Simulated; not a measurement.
# Dy4, revPBE: a self-consistent calculation at fixed positions

Program: an electronic-structure code (development build), plane waves with its own PAW datasets. The cell is a known structure type with other elements put in, at an estimated volume. It was generated, and needn't be a real material.

## Input

Lengths are in Å, energies in eV and positions fractional. Keys for the starting density, mixing and convergence are left out.

```yaml
crystal:
  lattice:
    - [3.476994, 0.0, 0.0]
    - [-1.738497, 3.011165, 0.0]
    - [0.0, 0.0, 11.20557]
  atoms:
    - { symbol: Dy, position: [0.0, 0.0, 0.0] }
    - { symbol: Dy, position: [0.0, 0.0, 0.5] }
    - { symbol: Dy, position: [0.3333, 0.6667, 0.25] }
    - { symbol: Dy, position: [0.6666, 0.3333, 0.75] }
kpoints:
  mp_grid: { grid: [6, 6, 2], shift: [0.0, 0.0, 0.0] }
magnetization:
  spin_polarized: false
scf:
  occupations: { method: fermi_dirac }
  lower_state_search: "off"
hamiltonian:
  pseudopotentials: { kind: paw }
  xc: revpbe
basis:
  ecutwfc: 420
```

## Result

- Free energy: -42439.3181 eV per cell, -10609.8295 eV per atom (its zero depends on the PAW datasets)
- Energy extrapolated to zero smearing: -42437.8807 eV per cell
- Valence electrons: 80
- k-points at the start of the run: 26
- Spin: not polarised

Electrons near each atom are the smooth valence density's integral over a sphere (radii in Å: Dy 1.40). The spheres may overlap, only waves up to 11 Å⁻¹ are summed, and the values aren't ionic charges.

| Atom | Electrons |
|---|---|
| Dy 1 | 17.98 |
| Dy 2 | 17.98 |
| Dy 3 | 17.97 |
| Dy 4 | 17.97 |

Long-wave Fourier components of the smooth valence density, as its integral over the cell times exp(-iG·r), in electrons:

| h k l | d, Å | Re | Im |
|---|---|---|---|
| 1 0 0 | 3.011 | 12.6 | 0.00 |
| 1 -1 0 | 3.011 | 12.6 | 0.00 |
| 0 1 0 | 3.011 | 12.6 | 0.00 |
| 1 0 1 | 2.908 | -21.4 | -0.01 |
| 1 0 -1 | 2.908 | 21.4 | 0.01 |
| 1 -1 1 | 2.908 | 21.4 | 0.01 |
| 1 -1 -1 | 2.908 | -21.4 | -0.01 |
| 0 1 1 | 2.908 | 21.4 | 0.00 |
| 0 1 -1 | 2.908 | -21.4 | 0.00 |
| 0 0 4 | 2.801 | 48.1 | 0.00 |
| 1 0 2 | 2.652 | 34.6 | 0.00 |
| 1 0 -2 | 2.652 | 34.6 | 0.00 |
| 1 -1 2 | 2.652 | 34.6 | 0.00 |
| 1 -1 -2 | 2.652 | 34.6 | 0.00 |

This state isn't known to be the ground state.
